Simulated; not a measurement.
# Ca2Mo2Bi4, revPBE: a self-consistent calculation at fixed positions

Program: an electronic-structure code (development build), plane waves with its own PAW datasets. The cell is a known structure type with other elements put in, then strained and with its atoms displaced. It was generated, and needn't be a real material.

## Input

Lengths are in Å, energies in eV and positions fractional. Keys for the starting density, mixing and convergence are left out.

```yaml
crystal:
  lattice:
    - [4.512691, 0.040026, -0.087032]
    - [0.040026, 4.499931, -0.022112]
    - [-0.214293, -0.054446, 10.76582]
  atoms:
    - { symbol: Ca, position: [0.973098, 0.488913, 0.725852] }
    - { symbol: Ca, position: [0.459064, 0.930889, 0.270624] }
    - { symbol: Mo, position: [0.981851, 0.986577, 0.009098] }
    - { symbol: Mo, position: [0.478484, 0.519193, 0.008555] }
    - { symbol: Bi, position: [0.926639, 0.039756, 0.488858] }
    - { symbol: Bi, position: [0.478472, 0.495937, 0.485375] }
    - { symbol: Bi, position: [0.999692, 0.480948, 0.132029] }
    - { symbol: Bi, position: [0.447076, 0.04032, 0.865558] }
kpoints:
  mp_grid: { grid: [4, 4, 2], shift: [0.0, 0.5, 0.0] }
magnetization:
  spin_polarized: false
scf:
  occupations: { method: fermi_dirac }
  lower_state_search: "off"
hamiltonian:
  pseudopotentials: { kind: paw }
  xc: revpbe
basis:
  ecutwfc: 420
```

## Result

- Free energy: -63190.9327 eV per cell, -7898.8666 eV per atom (its zero depends on the PAW datasets)
- Energy extrapolated to zero smearing: -63190.8059 eV per cell
- Valence electrons: 108
- k-points at the start of the run: 16
- Spin: not polarised

Electrons near each atom are the smooth valence density's integral over a sphere (radii in Å: Ca 1.40, Mo 1.40, Bi 1.40). The spheres may overlap, only waves up to 11 Å⁻¹ are summed, and the values aren't ionic charges.

| Atom | Electrons |
|---|---|
| Ca 1 | 8.37 |
| Ca 2 | 8.46 |
| Mo 3 | 12.73 |
| Mo 4 | 12.73 |
| Bi 5 | 12.95 |
| Bi 6 | 12.96 |
| Bi 7 | 13.29 |
| Bi 8 | 13.16 |

Long-wave Fourier components of the smooth valence density, as its integral over the cell times exp(-iG·r), in electrons:

| h k l | d, Å | Re | Im |
|---|---|---|---|
| 0 0 1 | 10.759 | 14.7 | -3.66 |
| 0 0 2 | 5.380 | 28.8 | 0.95 |
| 1 0 0 | 4.510 | -0.35 | -1.05 |
| 0 1 0 | 4.499 | -1.18 | -2.31 |
| 1 0 -1 | 4.218 | 1.52 | -4.34 |
| 0 1 -1 | 4.165 | -4.13 | -0.27 |
| 0 1 1 | 4.137 | 4.66 | 4.34 |
| 1 0 1 | 4.102 | 1.17 | -6.97 |
| 0 0 3 | 3.586 | -10.0 | -7.64 |
| 1 0 -2 | 3.524 | -3.92 | 25.4 |
| 0 1 -2 | 3.467 | -0.93 | -22.9 |
| 0 1 2 | 3.435 | 0.90 | 18.0 |
| 1 0 2 | 3.391 | 2.71 | -17.7 |
| 1 1 0 | 3.213 | 5.96 | -2.00 |

This state isn't known to be the ground state.
